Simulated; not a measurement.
# Mn2Al2Sn2, PBE: a self-consistent calculation at fixed positions

Program: an electronic-structure code (development build), plane waves with its own PAW datasets. The cell is a known structure type with other elements put in, then strained and with its atoms displaced. It was generated, and needn't be a real material.

## Input

Lengths are in Å, energies in eV and positions fractional. Keys for the starting density, mixing and convergence are left out.

```yaml
crystal:
  lattice:
    - [4.175914, 0.000211, 0.00061]
    - [0.000211, 4.174783, 0.000513]
    - [0.000925, 0.000778, 6.331787]
  atoms:
    - { symbol: Mn, position: [0.997553, 0.982306, 0.007386] }
    - { symbol: Mn, position: [0.495035, 0.507994, 0.007053] }
    - { symbol: Al, position: [0.50227, 0.977443, 0.728194] }
    - { symbol: Al, position: [0.001023, 0.494646, 0.274891] }
    - { symbol: Sn, position: [0.488518, 0.00227, 0.272522] }
    - { symbol: Sn, position: [0.991818, 0.504531, 0.717583] }
kpoints:
  mp_grid: { grid: [4, 4, 3], shift: [0.0, 0.0, 0.5] }
magnetization:
  spin_polarized: false
scf:
  occupations: { method: fermi_dirac }
  lower_state_search: "off"
hamiltonian:
  pseudopotentials: { kind: paw }
  xc: pbe
basis:
  ecutwfc: 420
```

## Result

- Free energy: -20920.4152 eV per cell, -3486.7359 eV per atom (its zero depends on the PAW datasets)
- Energy extrapolated to zero smearing: -20920.2629 eV per cell
- Valence electrons: 64
- k-points at the start of the run: 26
- Spin: not polarised

Electrons near each atom are the smooth valence density's integral over a sphere (radii in Å: Mn 1.40, Al 1.40, Sn 1.40). The spheres may overlap, only waves up to 11 Å⁻¹ are summed, and the values aren't ionic charges.

| Atom | Electrons |
|---|---|
| Mn 1 | 14.56 |
| Mn 2 | 14.56 |
| Al 3 | 2.06 |
| Al 4 | 2.10 |
| Sn 5 | 12.43 |
| Sn 6 | 12.38 |

Long-wave Fourier components of the smooth valence density, as its integral over the cell times exp(-iG·r), in electrons:

| h k l | d, Å | Re | Im |
|---|---|---|---|
| 0 0 1 | 6.332 | 22.6 | -1.38 |
| 1 0 0 | 4.176 | 0.02 | -0.40 |
| 0 1 0 | 4.175 | -0.07 | 2.28 |
| 1 0 1 | 3.486 | -1.72 | 16.2 |
| 0 1 1 | 3.486 | 0.07 | -14.6 |
| 1 0 -1 | 3.486 | 0.57 | -16.5 |
| 0 1 -1 | 3.485 | 0.97 | 18.2 |
| 0 0 2 | 3.166 | 4.35 | -2.95 |
| 1 1 0 | 2.953 | 3.57 | 0.38 |
| 1 -1 0 | 2.952 | 3.61 | -1.39 |
| 1 1 1 | 2.676 | 21.6 | 0.33 |
| 1 -1 1 | 2.676 | 21.7 | -0.73 |
| 1 -1 -1 | 2.676 | 21.9 | 0.86 |
| 1 1 -1 | 2.675 | 21.9 | 1.93 |

This state isn't known to be the ground state.
